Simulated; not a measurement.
# Au2Br6Cs2Cl, BLYP: a self-consistent calculation at fixed positions

Program: an electronic-structure code (development build), plane waves with its own PAW datasets. The cell is a crystal's, with a point defect. It was generated, and needn't be a real material.

## Input

Lengths are in Å, energies in eV and positions fractional. Keys for the starting density, mixing and convergence are left out.

```yaml
crystal:
  lattice:
    - [-0.019458, 8.005684, 0.010714]
    - [8.0054, -0.019458, 0.026753]
    - [3.973477, 3.985306, -5.776781]
  atoms:
    - { symbol: Au, position: [0.980135, 0.966617, 0.016955] }
    - { symbol: Au, position: [0.529427, 0.502041, 0.978996] }
    - { symbol: Br, position: [0.199416, 0.170917, 0.037324] }
    - { symbol: Br, position: [0.21609, 0.784706, 0.020691] }
    - { symbol: Br, position: [0.737557, 0.778803, 0.018712] }
    - { symbol: Br, position: [0.781821, 0.238024, 0.012816] }
    - { symbol: Br, position: [0.691265, 0.678255, 0.576956] }
    - { symbol: Br, position: [0.27854, 0.29176, 0.4131] }
    - { symbol: Cs, position: [0.735924, 0.2422, 0.503881] }
    - { symbol: Cs, position: [0.221144, 0.767305, 0.498136] }
    - { symbol: Cl, position: [0.538681, 0.216817, 0.214434] }
kpoints:
  mp_grid: { grid: [3, 3, 3], shift: [0.0, 0.5, 0.5] }
magnetization:
  spin_polarized: false
scf:
  occupations: { method: methfessel_paxton, width: 0.0414 }
  lower_state_search: "off"
hamiltonian:
  pseudopotentials: { kind: paw }
  xc: blyp
basis:
  ecutwfc: 420
```

## Result

- Free energy: -55583.8176 eV per cell, -5053.0743 eV per atom (its zero depends on the PAW datasets)
- Energy extrapolated to zero smearing: -55583.8169 eV per cell
- Valence electrons: 105
- k-points at the start of the run: 14
- Spin: not polarised

Electrons near each atom are the smooth valence density's integral over a sphere (radii in Å: Au 1.40, Br 1.40, Cs 1.40, Cl 1.28). The spheres may overlap, only waves up to 11 Å⁻¹ are summed, and the values aren't ionic charges.

| Atom | Electrons |
|---|---|
| Au 1 | 17.95 |
| Au 2 | 18.11 |
| Br 3 | 6.12 |
| Br 4 | 6.17 |
| Br 5 | 6.15 |
| Br 6 | 7.00 |
| Br 7 | 6.18 |
| Br 8 | 6.30 |
| Cs 9 | 6.66 |
| Cs 10 | 6.67 |
| Cl 11 | 7.28 |

Long-wave Fourier components of the smooth valence density, as its integral over the cell times exp(-iG·r), in electrons:

| h k l | d, Å | Re | Im |
|---|---|---|---|
| 0 1 0 | 6.608 | 3.41 | -1.79 |
| 1 0 0 | 6.596 | -4.39 | 6.53 |
| 1 0 1 | 6.579 | -0.74 | 6.21 |
| 0 1 1 | 6.566 | -2.80 | -3.23 |
| 0 0 1 | 5.795 | 33.5 | -8.44 |
| 1 -1 0 | 5.675 | 29.3 | -11.7 |
| 1 1 1 | 5.647 | 36.6 | 1.19 |
| 1 -1 1 | 4.060 | 26.1 | -1.85 |
| 1 1 0 | 4.058 | 31.5 | 2.92 |
| 1 -1 -1 | 4.049 | 33.5 | -4.73 |
| 1 1 2 | 4.031 | 31.9 | -4.97 |
| 2 0 1 | 4.003 | 27.8 | -2.70 |
| 0 2 1 | 4.003 | 27.6 | 11.9 |
| 0 1 -1 | 3.489 | 11.9 | 7.31 |

This state isn't known to be the ground state.
